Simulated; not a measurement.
# Bi6H8, r2SCAN: a self-consistent calculation at fixed positions

Program: an electronic-structure code (development build), plane waves with its own PAW datasets. The cell is a known structure type with other elements put in, at an estimated volume. It was generated, and needn't be a real material.

## Input

Lengths are in Å, energies in eV and positions fractional. Keys for the starting density, mixing and convergence are left out.

```yaml
crystal:
  lattice:
    - [-4.137818, 4.137818, 4.137818]
    - [4.137818, -4.137818, 4.137818]
    - [4.137818, 4.137818, -4.137818]
  atoms:
    - { symbol: Bi, position: [0.25, 0.625, 0.375] }
    - { symbol: Bi, position: [0.375, 0.25, 0.625] }
    - { symbol: Bi, position: [0.75, 0.875, 0.125] }
    - { symbol: Bi, position: [0.125, 0.75, 0.875] }
    - { symbol: Bi, position: [0.625, 0.375, 0.25] }
    - { symbol: Bi, position: [0.875, 0.125, 0.75] }
    - { symbol: H, position: [0.148, 0.148, 0.148] }
    - { symbol: H, position: [0.852, 0.5, 0.0] }
    - { symbol: H, position: [0.5, 0.0, 0.352] }
    - { symbol: H, position: [0.0, 0.852, 0.5] }
    - { symbol: H, position: [0.352, 0.5, 0.0] }
    - { symbol: H, position: [0.648, 0.648, 0.648] }
    - { symbol: H, position: [0.0, 0.352, 0.5] }
    - { symbol: H, position: [0.5, 0.0, 0.852] }
kpoints:
  mp_grid: { grid: [3, 3, 3], shift: [0.0, 0.0, 0.0] }
magnetization:
  spin_polarized: false
scf:
  occupations: { method: fermi_dirac }
  lower_state_search: "off"
hamiltonian:
  pseudopotentials: { kind: paw }
  xc: r2scan
basis:
  ecutwfc: 500
```

## Result

- Free energy: -74579.3804 eV per cell, -5327.0986 eV per atom (its zero depends on the PAW datasets)
- Energy extrapolated to zero smearing: -74579.2707 eV per cell
- Valence electrons: 98
- k-points at the start of the run: 4
- Spin: not polarised

Electrons near each atom are the smooth valence density's integral over a sphere (radii in Å: Bi 1.40, H 0.66). The spheres may overlap, only waves up to 11 Å⁻¹ are summed, and the values aren't ionic charges.

| Atom | Electrons |
|---|---|
| Bi 1 | 12.54 |
| Bi 2 | 12.54 |
| Bi 3 | 12.54 |
| Bi 4 | 12.54 |
| Bi 5 | 12.54 |
| Bi 6 | 12.54 |
| H 7 | 0.50 |
| H 8 | 0.50 |
| H 9 | 0.50 |
| H 10 | 0.50 |
| H 11 | 0.50 |
| H 12 | 0.50 |
| H 13 | 0.50 |
| H 14 | 0.50 |

Long-wave Fourier components of the smooth valence density, as its integral over the cell times exp(-iG·r), in electrons:

| h k l | d, Å | Re | Im |
|---|---|---|---|
| 0 1 1 | 3.378 | 15.6 | 23.4 |
| 0 1 -2 | 3.378 | 15.6 | 23.4 |
| 1 0 1 | 3.378 | 15.6 | 23.4 |
| 1 0 -2 | 3.378 | -15.6 | -23.4 |
| 1 -2 0 | 3.378 | 15.6 | 23.4 |
| 1 -2 1 | 3.378 | -15.6 | -23.4 |
| 2 -1 0 | 3.378 | -15.6 | 23.4 |
| 2 -1 -1 | 3.378 | -15.6 | 23.4 |
| 0 2 -1 | 3.378 | -15.6 | 23.4 |
| 1 1 0 | 3.378 | 15.6 | 23.4 |
| 1 1 -2 | 3.378 | -15.6 | -23.4 |
| 2 0 -1 | 3.378 | 15.6 | -23.4 |
| 0 0 2 | 2.926 | -13.3 | 0.00 |
| 0 2 0 | 2.926 | -13.3 | 0.00 |

This state isn't known to be the ground state.
